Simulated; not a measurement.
# CuS2Ca2O2, LDA +U: a self-consistent calculation at fixed positions

Program: an electronic-structure code (development build), plane waves with its own PAW datasets. The cell is a known structure type with other elements put in, then strained and with its atoms displaced. It was generated, and needn't be a real material.

## Input

Lengths are in Å, energies in eV and positions fractional. Keys for the starting density, mixing and convergence are left out.

```yaml
crystal:
  lattice:
    - [0.024827, 3.650981, -0.004312]
    - [3.679135, 0.024827, 0.015531]
    - [1.821802, 1.846283, -7.134763]
  atoms:
    - { symbol: Cu, position: [0.528263, 0.530736, 0.993832] }
    - { symbol: S, position: [0.328183, 0.25546, 0.369377] }
    - { symbol: S, position: [0.646245, 0.626897, 0.645602] }
    - { symbol: Ca, position: [0.117616, 0.105264, 0.804995] }
    - { symbol: Ca, position: [0.894577, 0.906077, 0.21258] }
    - { symbol: O, position: [0.541492, 0.999814, 0.995018] }
    - { symbol: O, position: [0.970907, 0.511751, 0.998584] }
kpoints:
  mp_grid: { grid: [5, 5, 3], shift: [0.5, 0.0, 0.0] }
magnetization:
  spin_polarized: true
  magnetic_field: 63.15
scf:
  occupations: { method: fermi_dirac, width: 0.0132 }
hamiltonian:
  pseudopotentials: { kind: paw }
  xc: lda
  hubbard:
    projectors: all-electron-ortho-atomic
    sites: [{ species: Cu, l: d, u: 6.94, j: 0.68 }]
basis:
  ecutwfc: 420
```

## Result

- Free energy: -12953.0393 eV per cell, -1850.4342 eV per atom (its zero depends on the PAW datasets)
- Energy extrapolated to zero smearing: -12953.0381 eV per cell
- Valence electrons: 63
- k-points at the start of the run: 38
- Spin: collinear
- Total spin moment of the cell: about 0.3 μB

Electrons near each atom are the smooth valence density's integral over a sphere (radii in Å: Cu 1.40, S 1.32, Ca 1.40, O 0.95). The spheres may overlap, only waves up to 11 Å⁻¹ are summed, and the values aren't ionic charges. The spin moments are the program's own, from other spheres that don't overlap.

| Atom | Electrons | Spin moment, μB |
|---|---|---|
| Cu 1 | 20.62 | 0.00 |
| S 2 | 5.18 | 0.09 |
| S 3 | 5.20 | 0.09 |
| Ca 4 | 8.88 | 0.00 |
| Ca 5 | 8.77 | 0.00 |
| O 6 | 5.78 | 0.01 |
| O 7 | 5.86 | 0.01 |

Eigenvalues of the Hubbard occupation matrices (spin up; spin down):

- Cu 1 3d: 0.78 0.94 0.99 0.99 1.00; 0.79 0.94 0.99 0.99 1.00

Long-wave Fourier components of the smooth valence density, as its integral over the cell times exp(-iG·r), in electrons:

| h k l | d, Å | Re | Im |
|---|---|---|---|
| 0 0 1 | 7.140 | 27.6 | 0.98 |
| 0 0 2 | 3.570 | 13.3 | 2.91 |
| 0 1 0 | 3.570 | -7.17 | 1.96 |
| 0 1 1 | 3.555 | -7.95 | 0.98 |
| 1 0 1 | 3.539 | -6.48 | 3.12 |
| 1 0 0 | 3.535 | -8.89 | 4.18 |
| 0 1 -1 | 2.923 | -13.1 | 5.42 |
| 1 0 2 | 2.900 | -12.6 | 3.58 |
| 0 1 2 | 2.899 | -13.4 | 4.10 |
| 1 0 -1 | 2.893 | -13.3 | 5.61 |
| 1 1 1 | 2.609 | 18.2 | -3.73 |
| 1 -1 0 | 2.574 | 18.9 | -0.83 |
| 1 1 0 | 2.454 | 5.33 | -5.10 |
| 1 1 2 | 2.447 | 5.80 | -4.86 |

This state isn't known to be the ground state.
